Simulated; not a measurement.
# Pd3Sn, r2SCAN: a self-consistent calculation at fixed positions

Program: an electronic-structure code (development build), plane waves with its own PAW datasets. The cell matches entry 1522849 of the Crystallography Open Database, at 1.037 times its volume per atom.

## Input

Lengths are in Å, energies in eV and positions fractional. Keys for the starting density, mixing and convergence are left out.

```yaml
crystal:
  lattice:
    - [4.119831, 0.0, 0.0]
    - [0.0, 4.119831, 0.0]
    - [0.0, 0.0, 3.765546]
  atoms:
    - { symbol: Pd, position: [0.0, 0.5, 0.5] }
    - { symbol: Pd, position: [0.5, 0.0, 0.5] }
    - { symbol: Sn, position: [0.0, 0.0, 0.0] }
    - { symbol: Pd, position: [0.5, 0.5, 0.0] }
kpoints:
  mp_grid: { grid: [5, 5, 5], shift: [0.5, 0.5, 0.5] }
magnetization:
  spin_polarized: false
scf:
  occupations: { method: fermi_dirac }
  lower_state_search: "off"
hamiltonian:
  pseudopotentials: { kind: paw }
  xc: r2scan
basis:
  ecutwfc: 500
```

## Result

- Free energy: -26997.7939 eV per cell, -6749.4485 eV per atom (its zero depends on the PAW datasets)
- Energy extrapolated to zero smearing: -26997.7733 eV per cell
- Valence electrons: 68
- k-points at the start of the run: 18
- Spin: not polarised

Electrons near each atom are the smooth valence density's integral over a sphere (radii in Å: Pd 1.40, Sn 1.40). The spheres may overlap, only waves up to 11 Å⁻¹ are summed, and the values aren't ionic charges.

| Atom | Electrons |
|---|---|
| Pd 1 | 17.41 |
| Pd 2 | 17.41 |
| Sn 3 | 12.32 |
| Pd 4 | 17.38 |

Long-wave Fourier components of the smooth valence density, as the integral over the cell of the density times exp(-iG·r), in electrons:

| h k l | d, Å | Re | Im |
|---|---|---|---|
| 0 1 0 | 4.120 | -4.07 | 0.00 |
| 1 0 0 | 4.120 | -4.07 | 0.00 |
| 0 0 1 | 3.765 | -3.96 | 0.00 |
| 1 1 0 | 2.913 | -3.48 | 0.00 |
| 1 -1 0 | 2.913 | -3.48 | 0.00 |
| 0 1 1 | 2.780 | -3.36 | 0.00 |
| 0 1 -1 | 2.780 | -3.36 | 0.00 |
| 1 0 1 | 2.780 | -3.36 | 0.00 |
| 1 0 -1 | 2.780 | -3.36 | 0.00 |
| 1 1 1 | 2.304 | 33.2 | 0.00 |
| 1 1 -1 | 2.304 | 33.2 | 0.00 |
| 1 -1 1 | 2.304 | 33.2 | 0.00 |
| 1 -1 -1 | 2.304 | 33.2 | 0.00 |
| 0 2 0 | 2.060 | 28.6 | 0.00 |

This state isn't known to be the ground state.
